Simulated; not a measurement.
# SrCrO3, PBEsol: a self-consistent calculation at fixed positions

Program: an electronic-structure code (development build), plane waves with its own PAW datasets. The cell is a known structure type with other elements put in, at an estimated volume. It was generated, and needn't be a real material.

## Input

Lengths are in Å, energies in eV and positions fractional. Keys for the starting density, mixing and convergence are left out.

```yaml
crystal:
  lattice:
    - [4.050523, 0.0, 0.0]
    - [0.0, 4.050523, 0.0]
    - [0.0, 0.0, 4.050523]
  atoms:
    - { symbol: Sr, position: [0.5, 0.5, 0.5] }
    - { symbol: Cr, position: [0.0, 0.0, 0.0] }
    - { symbol: O, position: [0.5, 0.0, 0.0] }
    - { symbol: O, position: [0.0, 0.5, 0.0] }
    - { symbol: O, position: [0.0, 0.0, 0.5] }
kpoints:
  mp_grid: { grid: [5, 5, 5], shift: [0.0, 0.0, 0.0] }
magnetization:
  spin_polarized: false
scf:
  occupations: { method: fermi_dirac }
  lower_state_search: "off"
hamiltonian:
  pseudopotentials: { kind: paw }
  xc: pbesol
basis:
  ecutwfc: 420
```

## Result

- Free energy: -8527.2712 eV per cell, -1705.4542 eV per atom (its zero depends on the PAW datasets)
- Energy extrapolated to zero smearing: -8527.2154 eV per cell
- Valence electrons: 42
- k-points at the start of the run: 10
- Spin: not polarised

Electrons near each atom are the smooth valence density's integral over a sphere (radii in Å: Sr 1.40, Cr 1.40, O 0.95). The spheres may overlap, only waves up to 11 Å⁻¹ are summed, and the values aren't ionic charges.

| Atom | Electrons |
|---|---|
| Sr 1 | 7.97 |
| Cr 2 | 13.74 |
| O 3 | 5.57 |
| O 4 | 5.57 |
| O 5 | 5.57 |

Long-wave Fourier components of the smooth valence density, as its integral over the cell times exp(-iG·r), in electrons:

| h k l | d, Å | Re | Im |
|---|---|---|---|
| 0 0 1 | 4.051 | 9.76 | 0.00 |
| 0 1 0 | 4.051 | 9.76 | 0.00 |
| 1 0 0 | 4.051 | 9.76 | 0.00 |
| 0 1 1 | 2.864 | 8.92 | 0.00 |
| 0 1 -1 | 2.864 | 8.92 | 0.00 |
| 1 0 1 | 2.864 | 8.92 | 0.00 |
| 1 0 -1 | 2.864 | 8.92 | 0.00 |
| 1 1 0 | 2.864 | 8.92 | 0.00 |
| 1 -1 0 | 2.864 | 8.92 | 0.00 |
| 1 1 1 | 2.339 | -6.44 | 0.00 |
| 1 1 -1 | 2.339 | -6.44 | 0.00 |
| 1 -1 1 | 2.339 | -6.44 | 0.00 |
| 1 -1 -1 | 2.339 | -6.44 | 0.00 |
| 0 0 2 | 2.025 | 18.0 | 0.00 |

This state isn't known to be the ground state.
